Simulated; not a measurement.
# Rb2Fe4S6, PBE +U: a self-consistent calculation at fixed positions

Program: an electronic-structure code (development build), plane waves with its own PAW datasets. The cell is strained, with displaced atoms. It was generated, and needn't be a real material.

## Input

Lengths are in Å, energies in eV and positions fractional. Keys for the starting density, mixing and convergence are left out.

```yaml
crystal:
  lattice:
    - [4.413034, 5.644091, 0.027495]
    - [4.449961, -5.674374, -0.069996]
    - [0.025099, -0.047216, -5.459153]
  atoms:
    - { symbol: Rb, position: [0.667002, 0.332032, 0.742131] }
    - { symbol: Rb, position: [0.332066, 0.671456, 0.24256] }
    - { symbol: Fe, position: [0.857428, 0.849525, 0.002503], spin: 4.0 }
    - { symbol: Fe, position: [0.147335, 0.141879, 0.494451], spin: 4.0 }
    - { symbol: Fe, position: [0.143391, 0.141864, 0.000334], spin: 4.0 }
    - { symbol: Fe, position: [0.854964, 0.855561, 0.493322], spin: 4.0 }
    - { symbol: S, position: [0.11552, 0.890383, 0.750191] }
    - { symbol: S, position: [0.891681, 0.118117, 0.253029] }
    - { symbol: S, position: [0.615655, 0.834538, 0.746681] }
    - { symbol: S, position: [0.391045, 0.169987, 0.246434] }
    - { symbol: S, position: [0.844371, 0.616348, 0.257293] }
    - { symbol: S, position: [0.161902, 0.386763, 0.763203] }
kpoints:
  mp_grid: { grid: [3, 3, 4], shift: [0.5, 0.5, 0.5] }
magnetization:
  spin_polarized: true
scf:
  occupations: { method: gaussian, width: 0.0122 }
hamiltonian:
  pseudopotentials: { kind: paw }
  xc: pbe
  hubbard:
    projectors: all-electron-ortho-atomic
    sites: [{ species: Fe, l: d, u_eff: 6.49 }]
basis:
  ecutwfc: 420
```

## Result

- Free energy: -29863.9257 eV per cell, -2488.6605 eV per atom (its zero depends on the PAW datasets)
- Energy extrapolated to zero smearing: -29863.9257 eV per cell
- Valence electrons: 118
- k-points at the start of the run: 18
- Spin: collinear
- Total spin moment of the cell: about 0.0 μB

Electrons near each atom are the smooth valence density's integral over a sphere (radii in Å: Rb 1.40, Fe 1.40, S 1.32). The spheres may overlap, only waves up to 11 Å⁻¹ are summed, and the values aren't ionic charges. The spin moments are the program's own, from other spheres that don't overlap.

| Atom | Electrons | Spin moment, μB |
|---|---|---|
| Rb 1 | 7.46 | 0.00 |
| Rb 2 | 7.45 | 0.00 |
| Fe 3 | 15.95 | -3.19 |
| Fe 4 | 15.94 | 3.26 |
| Fe 5 | 16.03 | -3.30 |
| Fe 6 | 16.00 | 3.29 |
| S 7 | 5.62 | 0.01 |
| S 8 | 5.62 | 0.01 |
| S 9 | 5.49 | 0.04 |
| S 10 | 5.49 | -0.05 |
| S 11 | 5.55 | 0.04 |
| S 12 | 5.46 | -0.07 |

Long-wave Fourier components of the smooth valence density, as its integral over the cell times exp(-iG·r), in electrons:

| h k l | d, Å | Re | Im |
|---|---|---|---|
| 0 1 0 | 7.000 | 34.1 | 0.53 |
| 1 0 0 | 6.955 | 34.4 | -0.30 |
| 1 -1 0 | 5.659 | 54.4 | -1.39 |
| 0 0 1 | 5.458 | 0.11 | -1.33 |
| 1 1 0 | 4.431 | -8.76 | -0.15 |
| 0 1 1 | 4.343 | 2.98 | -0.32 |
| 1 0 -1 | 4.301 | 3.70 | -0.06 |
| 1 0 1 | 4.287 | -2.79 | -1.97 |
| 0 1 -1 | 4.267 | -4.05 | 1.04 |
| 1 -1 -1 | 3.963 | -1.64 | 1.28 |
| 1 -1 1 | 3.895 | 1.72 | -0.60 |
| 0 2 0 | 3.500 | -18.8 | -0.27 |
| 1 -2 0 | 3.479 | 37.4 | -1.00 |
| 2 0 0 | 3.478 | -17.4 | 0.13 |

This state isn't known to be the ground state.
